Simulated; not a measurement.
# S2ZnCo2, a composed functional: a self-consistent calculation at fixed positions

Program: an electronic-structure code (development build), plane waves with its own PAW datasets. The cell is a crystal's, with a point defect. It was generated, and needn't be a real material.

## Input

Lengths are in Å, energies in eV and positions fractional. Keys for the starting density, mixing and convergence are left out.

```yaml
crystal:
  lattice:
    - [-0.022672, 3.593091, -0.016543]
    - [3.568369, -0.022672, 0.008436]
    - [1.758241, 1.813855, -6.260752]
  atoms:
    - { symbol: S, position: [0.354887, 0.328751, 0.3086] }
    - { symbol: Zn, position: [0.639072, 0.671115, 0.693407] }
    - { symbol: S, position: [0.99071, 0.993643, 0.983232] }
    - { symbol: Co, position: [0.757862, 0.237702, 0.497092] }
    - { symbol: Co, position: [0.258258, 0.715554, 0.508995] }
kpoints:
  mp_grid: { grid: [5, 5, 3], shift: [0.0, 0.0, 0.0] }
magnetization:
  spin_polarized: false
scf:
  occupations: { method: fermi_dirac }
  lower_state_search: "off"
hamiltonian:
  pseudopotentials: { kind: paw }
  xc: { exchange: { rpw86: 0.48, rpbe: 0.52 }, correlation: pbe }
basis:
  ecutwfc: 420
```

## Result

- Free energy: -15436.9770 eV per cell, -3087.3954 eV per atom (its zero depends on the PAW datasets)
- Energy extrapolated to zero smearing: -15436.8788 eV per cell
- Valence electrons: 58
- k-points at the start of the run: 38
- Spin: not polarised

Electrons near each atom are the smooth valence density's integral over a sphere (radii in Å: S 1.32, Zn 1.40, Co 1.39). The spheres may overlap, only waves up to 11 Å⁻¹ are summed, and the values aren't ionic charges.

| Atom | Electrons |
|---|---|
| S 1 | 5.66 |
| Zn 2 | 12.05 |
| S 3 | 4.91 |
| Co 4 | 17.43 |
| Co 5 | 17.41 |

Long-wave Fourier components of the smooth valence density, as its integral over the cell times exp(-iG·r), in electrons:

| h k l | d, Å | Re | Im |
|---|---|---|---|
| 0 0 1 | 6.256 | -32.0 | 6.72 |
| 1 0 1 | 3.462 | -1.88 | -4.72 |
| 1 0 0 | 3.445 | -4.55 | 4.63 |
| 0 1 0 | 3.436 | -4.42 | 5.04 |
| 0 1 1 | 3.427 | -3.94 | -3.84 |
| 0 0 2 | 3.128 | 20.0 | -4.22 |
| 1 0 2 | 2.735 | 10.2 | -0.07 |
| 0 1 -1 | 2.718 | 14.6 | 1.01 |
| 1 0 -1 | 2.710 | 10.8 | 1.88 |
| 0 1 2 | 2.705 | 11.6 | -1.49 |
| 1 -1 0 | 2.548 | -11.4 | 5.77 |
| 1 1 1 | 2.516 | -11.7 | -1.50 |
| 1 -1 1 | 2.368 | 18.0 | 0.33 |
| 1 -1 -1 | 2.352 | 21.3 | -9.67 |

This state isn't known to be the ground state.
